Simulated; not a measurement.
# CeAg2Ge2, a composed functional: a self-consistent calculation at fixed positions

Program: an electronic-structure code (development build), plane waves with its own PAW datasets. The cell is a crystal's, with a point defect. It was generated, and needn't be a real material.

## Input

Lengths are in Å, energies in eV and positions fractional. Keys for the starting density, mixing and convergence are left out.

```yaml
crystal:
  lattice:
    - [2.233278, 3.931078, -0.009089]
    - [-2.248903, 3.9401, -0.116293]
    - [0.181907, -0.122833, 7.528164]
  atoms:
    - { symbol: Ce, position: [0.984358, 0.003813, 0.270142] }
    - { symbol: Ag, position: [0.33764, 0.353987, 0.001782] }
    - { symbol: Ag, position: [0.665713, 0.675362, 0.524875] }
    - { symbol: Ge, position: [0.340694, 0.349675, 0.473164] }
    - { symbol: Ge, position: [0.603546, 0.724919, 0.956597] }
kpoints:
  mp_grid: { grid: [5, 5, 3], shift: [0.5, 0.0, 0.5] }
magnetization:
  spin_polarized: false
scf:
  occupations: { method: gaussian, width: 0.0127 }
  lower_state_search: "off"
hamiltonian:
  pseudopotentials: { kind: paw }
  xc: { exchange: b88, correlation: pbe }
basis:
  ecutwfc: 420
```

## Result

- Free energy: -30428.3283 eV per cell, -6085.6657 eV per atom (its zero depends on the PAW datasets)
- Energy extrapolated to zero smearing: -30428.3279 eV per cell
- Valence electrons: 78
- k-points at the start of the run: 38
- Spin: not polarised

Electrons near each atom are the smooth valence density's integral over a sphere (radii in Å: Ce 1.40, Ag 1.40, Ge 1.40). The spheres may overlap, only waves up to 11 Å⁻¹ are summed, and the values aren't ionic charges.

| Atom | Electrons |
|---|---|
| Ce 1 | 9.29 |
| Ag 2 | 18.12 |
| Ag 3 | 18.12 |
| Ge 4 | 12.93 |
| Ge 5 | 12.75 |

Long-wave Fourier components of the smooth valence density, as its integral over the cell times exp(-iG·r), in electrons:

| h k l | d, Å | Re | Im |
|---|---|---|---|
| 0 0 1 | 7.519 | -1.39 | -6.06 |
| 1 1 0 | 3.934 | -16.0 | 2.49 |
| 0 1 0 | 3.897 | -17.2 | 3.18 |
| 1 0 0 | 3.887 | -23.3 | -1.81 |
| 0 0 2 | 3.759 | 41.6 | 6.06 |
| 0 1 -1 | 3.544 | 7.96 | 0.93 |
| 1 1 -1 | 3.533 | -5.80 | 13.5 |
| 1 0 1 | 3.490 | -8.13 | -16.8 |
| 1 1 1 | 3.441 | 7.23 | -1.25 |
| 1 0 -1 | 3.417 | 1.18 | -1.31 |
| 0 1 1 | 3.381 | -4.76 | -10.4 |
| 0 1 -2 | 2.787 | -23.4 | 1.26 |
| 1 1 -2 | 2.763 | -19.5 | 2.75 |
| 1 0 2 | 2.738 | -23.9 | -5.68 |

This state isn't known to be the ground state.
